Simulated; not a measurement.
# CsRu2As2, a composed functional: a self-consistent calculation at fixed positions

Program: an electronic-structure code (development build), plane waves with its own PAW datasets. The cell is a known structure type with other elements put in, then strained and with its atoms displaced. It was generated, and needn't be a real material.

## Input

Lengths are in Å, energies in eV and positions fractional. Keys for the starting density, mixing and convergence are left out.

```yaml
crystal:
  lattice:
    - [0.002097, 3.970994, 0.005361]
    - [3.964464, 0.002097, -0.003279]
    - [1.989252, 1.976783, -7.231066]
  atoms:
    - { symbol: Cs, position: [0.047006, 0.053593, 0.923883] }
    - { symbol: Ru, position: [0.768786, 0.232268, 0.522031] }
    - { symbol: Ru, position: [0.223116, 0.795568, 0.494134] }
    - { symbol: As, position: [0.37815, 0.362759, 0.255675] }
    - { symbol: As, position: [0.564529, 0.602447, 0.753525] }
kpoints:
  mp_grid: { grid: [5, 5, 3], shift: [0.0, 0.0, 0.5] }
magnetization:
  spin_polarized: false
scf:
  occupations: { method: fermi_dirac }
  lower_state_search: "off"
hamiltonian:
  pseudopotentials: { kind: paw }
  xc: { exchange: { b88: 0.62, rpbe: 0.38 }, correlation: pbesol }
basis:
  ecutwfc: 420
```

## Result

- Free energy: -27240.1992 eV per cell, -5448.0398 eV per atom (its zero depends on the PAW datasets)
- Energy extrapolated to zero smearing: -27240.1200 eV per cell
- Valence electrons: 71
- k-points at the start of the run: 38
- Spin: not polarised

Electrons near each atom are the smooth valence density's integral over a sphere (radii in Å: Cs 1.40, Ru 1.40, As 1.40). The spheres may overlap, only waves up to 11 Å⁻¹ are summed, and the values aren't ionic charges.

| Atom | Electrons |
|---|---|
| Cs 1 | 6.83 |
| Ru 2 | 15.04 |
| Ru 3 | 15.04 |
| As 4 | 13.96 |
| As 5 | 14.19 |

Long-wave Fourier components of the smooth valence density, as its integral over the cell times exp(-iG·r), in electrons:

| h k l | d, Å | Re | Im |
|---|---|---|---|
| 0 0 1 | 7.232 | -22.8 | 4.82 |
| 1 0 0 | 3.832 | -11.3 | -4.62 |
| 1 0 1 | 3.827 | -13.4 | -0.99 |
| 0 1 1 | 3.825 | -13.7 | -0.28 |
| 0 1 0 | 3.822 | -7.92 | -3.66 |
| 0 0 2 | 3.616 | 1.78 | 2.39 |
| 1 0 -1 | 3.069 | 12.2 | 0.16 |
| 0 1 2 | 3.065 | 18.0 | 2.42 |
| 1 0 2 | 3.061 | 25.5 | 3.47 |
| 0 1 -1 | 3.060 | 10.4 | -0.05 |
| 1 1 1 | 2.807 | 2.68 | 6.49 |
| 1 -1 0 | 2.804 | 4.59 | -0.47 |
| 1 1 0 | 2.618 | 22.5 | -1.12 |
| 1 -1 -1 | 2.617 | 20.9 | 2.06 |

This state isn't known to be the ground state.
